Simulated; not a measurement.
# Ba2Hg2Ge2Se8, PBE: a self-consistent calculation at fixed positions

Program: an electronic-structure code (development build), plane waves with its own PAW datasets. The cell is strained, with displaced atoms. It was generated, and needn't be a real material.

## Input

Lengths are in Å, energies in eV and positions fractional. Keys for the starting density, mixing and convergence are left out.

```yaml
crystal:
  lattice:
    - [-11.233419, -0.117992, -0.191236]
    - [-0.001042, -5.3895, 3.428438]
    - [0.114623, 5.298775, 3.278698]
  atoms:
    - { symbol: Ba, position: [0.012994, 0.024624, 0.021694] }
    - { symbol: Ba, position: [0.495101, 0.988124, 0.008206] }
    - { symbol: Hg, position: [0.749594, 0.606599, 0.26194] }
    - { symbol: Hg, position: [0.244566, 0.260893, 0.595731] }
    - { symbol: Ge, position: [0.745788, 0.252197, 0.694271] }
    - { symbol: Ge, position: [0.252242, 0.699999, 0.27174] }
    - { symbol: Se, position: [0.419532, 0.929573, 0.463024] }
    - { symbol: Se, position: [0.5731, 0.483908, 0.928604] }
    - { symbol: Se, position: [0.080568, 0.912205, 0.471748] }
    - { symbol: Se, position: [0.915133, 0.452059, 0.923845] }
    - { symbol: Se, position: [0.746869, 0.896478, 0.69441] }
    - { symbol: Se, position: [0.246148, 0.685038, 0.881662] }
    - { symbol: Se, position: [0.746939, 0.171638, 0.298132] }
    - { symbol: Se, position: [0.26311, 0.305879, 0.188411] }
kpoints:
  mp_grid: { grid: [2, 3, 3], shift: [0.5, 0.0, 0.0] }
magnetization:
  spin_polarized: false
scf:
  occupations: { method: fermi_dirac }
  lower_state_search: "off"
hamiltonian:
  pseudopotentials: { kind: paw }
  xc: pbe
basis:
  ecutwfc: 420
```

## Result

- Free energy: -91879.2850 eV per cell, -6562.8061 eV per atom (its zero depends on the PAW datasets)
- Energy extrapolated to zero smearing: -91879.2848 eV per cell
- Valence electrons: 216
- k-points at the start of the run: 9
- Spin: not polarised

Electrons near each atom are the smooth valence density's integral over a sphere (radii in Å: Ba 1.40, Hg 1.40, Ge 1.40, Se 1.40). The spheres may overlap, only waves up to 11 Å⁻¹ are summed, and the values aren't ionic charges.

| Atom | Electrons |
|---|---|
| Ba 1 | 7.35 |
| Ba 2 | 7.38 |
| Hg 3 | 18.59 |
| Hg 4 | 18.61 |
| Ge 5 | 13.20 |
| Ge 6 | 13.15 |
| Se 7 | 15.08 |
| Se 8 | 15.00 |
| Se 9 | 15.04 |
| Se 10 | 15.06 |
| Se 11 | 15.15 |
| Se 12 | 15.12 |
| Se 13 | 15.07 |
| Se 14 | 15.11 |

Long-wave Fourier components of the smooth valence density, as its integral over the cell times exp(-iG·r), in electrons:

| h k l | d, Å | Re | Im |
|---|---|---|---|
| 1 0 0 | 11.226 | -2.05 | -1.19 |
| 0 1 0 | 5.751 | 0.05 | -4.01 |
| 2 0 0 | 5.613 | -70.9 | -0.59 |
| 0 0 1 | 5.607 | -3.08 | -6.17 |
| 0 1 -1 | 5.342 | -51.6 | -0.03 |
| 1 -1 0 | 5.155 | -8.54 | -4.41 |
| 1 0 -1 | 5.099 | 7.55 | 8.21 |
| 1 1 0 | 5.082 | 8.98 | -7.59 |
| 1 0 1 | 4.937 | -9.80 | 11.6 |
| 1 1 -1 | 4.865 | 18.0 | -6.03 |
| 1 -1 1 | 4.783 | -18.5 | 0.43 |
| 2 -1 0 | 4.053 | 14.5 | -15.0 |
| 2 0 -1 | 4.050 | 19.1 | -10.9 |
| 2 1 0 | 3.982 | 21.8 | 11.7 |

This state isn't known to be the ground state.
